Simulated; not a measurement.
# Li4Si2O6, a composed functional: a self-consistent calculation at fixed positions

Program: an electronic-structure code (development build), plane waves with its own PAW datasets. The cell is strained, with displaced atoms. It was generated, and needn't be a real material.

## Input

Lengths are in Å, energies in eV and positions fractional. Keys for the starting density, mixing and convergence are left out.

```yaml
crystal:
  lattice:
    - [-0.080292, 5.313648, -0.21125]
    - [4.800508, -2.726612, 0.117767]
    - [-0.012018, 0.181736, -4.847515]
  atoms:
    - { symbol: Li, position: [0.528651, 0.351274, 0.989368] }
    - { symbol: Li, position: [0.520676, 0.681867, 0.491923] }
    - { symbol: Li, position: [0.191112, 0.657724, 0.955336] }
    - { symbol: Li, position: [0.82025, 0.306703, 0.505702] }
    - { symbol: Si, position: [0.171196, 0.99627, 0.545977] }
    - { symbol: Si, position: [0.814209, 0.997896, 0.039643] }
    - { symbol: O, position: [0.437953, 0.309218, 0.599402] }
    - { symbol: O, position: [0.532568, 0.706992, 0.090612] }
    - { symbol: O, position: [0.176086, 0.700206, 0.647886] }
    - { symbol: O, position: [0.840954, 0.29742, 0.10374] }
    - { symbol: O, position: [0.082629, 0.938465, 0.156163] }
    - { symbol: O, position: [0.878438, 0.019464, 0.656769] }
kpoints:
  mp_grid: { grid: [4, 4, 4], shift: [0.5, 0.5, 0.5] }
magnetization:
  spin_polarized: false
scf:
  occupations: { method: gaussian, width: 0.1551 }
  lower_state_search: "off"
hamiltonian:
  pseudopotentials: { kind: paw }
  xc: { exchange: r2scan, correlation: pbe }
basis:
  ecutwfc: 500
```

## Result

- Free energy: -5525.1440 eV per cell, -460.4287 eV per atom (its zero depends on the PAW datasets)
- Energy extrapolated to zero smearing: -5525.1440 eV per cell
- Valence electrons: 56
- k-points at the start of the run: 32
- Spin: not polarised

Electrons near each atom are the smooth valence density's integral over a sphere (radii in Å: Li 1.40, Si 1.40, O 0.95). The spheres may overlap, only waves up to 11 Å⁻¹ are summed, and the values aren't ionic charges.

| Atom | Electrons |
|---|---|
| Li 1 | 3.30 |
| Li 2 | 3.55 |
| Li 3 | 5.05 |
| Li 4 | 3.40 |
| Si 5 | 5.80 |
| Si 6 | 6.55 |
| O 7 | 5.87 |
| O 8 | 5.94 |
| O 9 | 5.84 |
| O 10 | 5.88 |
| O 11 | 5.80 |
| O 12 | 5.92 |

Long-wave Fourier components of the smooth valence density, as the integral over the cell of the density times exp(-iG·r), in electrons:

| h k l | d, Å | Re | Im |
|---|---|---|---|
| 0 0 1 | 4.836 | 1.27 | 2.16 |
| 0 1 0 | 4.759 | 3.39 | 1.70 |
| 1 -1 0 | 4.690 | 1.78 | 2.15 |
| 1 0 0 | 4.574 | 2.63 | 0.47 |
| 1 -1 1 | 3.491 | -1.69 | 2.12 |
| 1 0 1 | 3.436 | 4.60 | 3.54 |
| 0 1 -1 | 3.398 | -1.18 | 3.35 |
| 0 1 1 | 3.386 | -0.28 | 1.96 |
| 1 -1 -1 | 3.255 | -2.05 | 3.29 |
| 1 0 -1 | 3.220 | -3.21 | 3.67 |
| 1 -2 0 | 2.758 | 13.5 | 0.13 |
| 1 1 0 | 2.687 | 18.1 | 1.43 |
| 2 -1 0 | 2.650 | -15.3 | -0.35 |
| 1 -2 1 | 2.442 | -14.4 | -7.04 |

This state isn't known to be the ground state.
